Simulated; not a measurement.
# Mn3NBi, RPBE: a self-consistent calculation at fixed positions

Program: an electronic-structure code (development build), plane waves with its own PAW datasets. The cell is a known structure type with other elements put in, then strained and with its atoms displaced. It was generated, and needn't be a real material.

## Input

Lengths are in Å, energies in eV and positions fractional. Keys for the starting density, mixing and convergence are left out.

```yaml
crystal:
  lattice:
    - [4.397472, 0.129668, 0.0705]
    - [0.129668, 4.317315, -0.015373]
    - [0.0705, -0.015373, 4.288896]
  atoms:
    - { symbol: Mn, position: [0.494593, 0.504334, 0.996669] }
    - { symbol: Mn, position: [0.994378, 0.516484, 0.505781] }
    - { symbol: Mn, position: [0.508213, 0.991887, 0.497642] }
    - { symbol: "N", position: [0.490055, 0.502744, 0.497632] }
    - { symbol: Bi, position: [0.996103, 0.011839, 0.992473] }
kpoints:
  mp_grid: { grid: [4, 4, 4], shift: [0.5, 0.5, 0.5] }
magnetization:
  spin_polarized: false
scf:
  occupations: { method: fermi_dirac }
  lower_state_search: "off"
hamiltonian:
  pseudopotentials: { kind: paw }
  xc: rpbe
basis:
  ecutwfc: 420
```

## Result

- Free energy: -24504.4123 eV per cell, -4900.8825 eV per atom (its zero depends on the PAW datasets)
- Energy extrapolated to zero smearing: -24504.2059 eV per cell
- Valence electrons: 65
- k-points at the start of the run: 32
- Spin: not polarised

Electrons near each atom are the smooth valence density's integral over a sphere (radii in Å: Mn 1.40, N 1.02, Bi 1.40). The spheres may overlap, only waves up to 11 Å⁻¹ are summed, and the values aren't ionic charges.

| Atom | Electrons |
|---|---|
| Mn 1 | 14.29 |
| Mn 2 | 14.24 |
| Mn 3 | 14.28 |
| N 4 | 4.74 |
| Bi 5 | 12.81 |

Long-wave Fourier components of the smooth valence density, as its integral over the cell times exp(-iG·r), in electrons:

| h k l | d, Å | Re | Im |
|---|---|---|---|
| 1 0 0 | 4.390 | -5.73 | 0.68 |
| 0 1 0 | 4.311 | -5.73 | 1.54 |
| 0 0 1 | 4.287 | -5.76 | 0.97 |
| 1 1 0 | 3.172 | 1.04 | 0.56 |
| 1 0 1 | 3.119 | 0.93 | -0.12 |
| 0 1 -1 | 3.053 | 0.80 | -1.67 |
| 0 1 1 | 3.027 | 0.74 | -2.33 |
| 1 0 -1 | 3.018 | 0.81 | -1.61 |
| 1 -1 0 | 2.988 | 0.85 | 1.31 |
| 1 1 1 | 2.571 | 31.6 | -0.79 |
| 1 1 -1 | 2.529 | 31.2 | -1.27 |
| 1 -1 1 | 2.485 | 30.5 | 1.51 |
| 1 -1 -1 | 2.420 | 29.8 | 0.99 |
| 2 0 0 | 2.195 | 32.0 | 0.84 |

This state isn't known to be the ground state.
